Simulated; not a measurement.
# GaFe3C, a composed functional: a self-consistent calculation at fixed positions

Program: an electronic-structure code (development build), plane waves with its own PAW datasets. The cell is a known structure type with other elements put in, then strained and with its atoms displaced. It was generated, and needn't be a real material.

## Input

Lengths are in Å, energies in eV and positions fractional. Keys for the starting density, mixing and convergence are left out.

```yaml
crystal:
  lattice:
    - [3.697081, -0.036545, -0.082306]
    - [-0.036545, 3.711801, 0.01688]
    - [-0.082306, 0.01688, 3.694927]
  atoms:
    - { symbol: Ga, position: [0.999018, 0.068723, 0.066266] }
    - { symbol: Fe, position: [0.989865, 0.452677, 0.496595] }
    - { symbol: Fe, position: [0.456844, 0.003533, 0.510755] }
    - { symbol: Fe, position: [0.470162, 0.501513, 0.981808] }
    - { symbol: C, position: [0.431097, 0.49135, 0.514006] }
kpoints:
  mp_grid: { grid: [3, 3, 3], shift: [0, 0, 0] }
magnetization:
  spin_polarized: false
scf:
  occupations: { method: gaussian, width: 0.0206 }
hamiltonian:
  pseudopotentials: { kind: paw }
  xc:
    exchange: pbe
    correlation: pbe
    exx: { coeff: 0.137, omega: 0.277 }
basis:
  ecutwfc: 420
```

## Result

The hybrid ran on the mesh above. Its free energy and density were then corrected to a 5×5×5 mesh, by adding the change that a PBE run showed between the two meshes.

- Free energy: -17469.4332 eV per cell, -3493.8866 eV per atom (its zero depends on the PAW datasets)
- Valence electrons: 65
- k-points at the start of the run: 14
- Spin: not polarised

Electrons near each atom are the smooth valence density's integral over a sphere (radii in Å: Ga 1.40, Fe 1.40, C 1.06). The spheres may overlap, only waves up to 11 Å⁻¹ are summed, and the values aren't ionic charges.

| Atom | Electrons |
|---|---|
| Ga 1 | 12.60 |
| Fe 2 | 17.08 |
| Fe 3 | 16.73 |
| Fe 4 | 16.76 |
| C 5 | 4.78 |

Long-wave Fourier components of the smooth valence density, as the integral over the cell of the density times exp(-iG·r), in electrons:

| h k l | d, Å | Re | Im |
|---|---|---|---|
| 0 1 0 | 3.711 | -5.83 | -8.33 |
| 1 0 0 | 3.694 | -4.49 | -6.14 |
| 0 0 1 | 3.692 | -6.35 | -1.78 |
| 1 0 -1 | 2.671 | -1.80 | 6.92 |
| 1 -1 0 | 2.644 | -0.59 | 5.85 |
| 0 1 1 | 2.629 | -3.48 | -3.26 |
| 0 1 -1 | 2.606 | -0.50 | 3.89 |
| 1 1 0 | 2.593 | -0.36 | -6.94 |
| 1 0 1 | 2.555 | -0.72 | -4.51 |
| 1 -1 -1 | 2.189 | 29.9 | 6.52 |
| 1 1 -1 | 2.148 | 32.0 | 5.43 |
| 1 -1 1 | 2.112 | 31.5 | 2.57 |
| 1 1 1 | 2.097 | 28.6 | 1.48 |
| 0 2 0 | 1.856 | 27.1 | -1.04 |

This state isn't known to be the ground state. Spin polarisation was switched off, and a magnetic state may lie much lower.
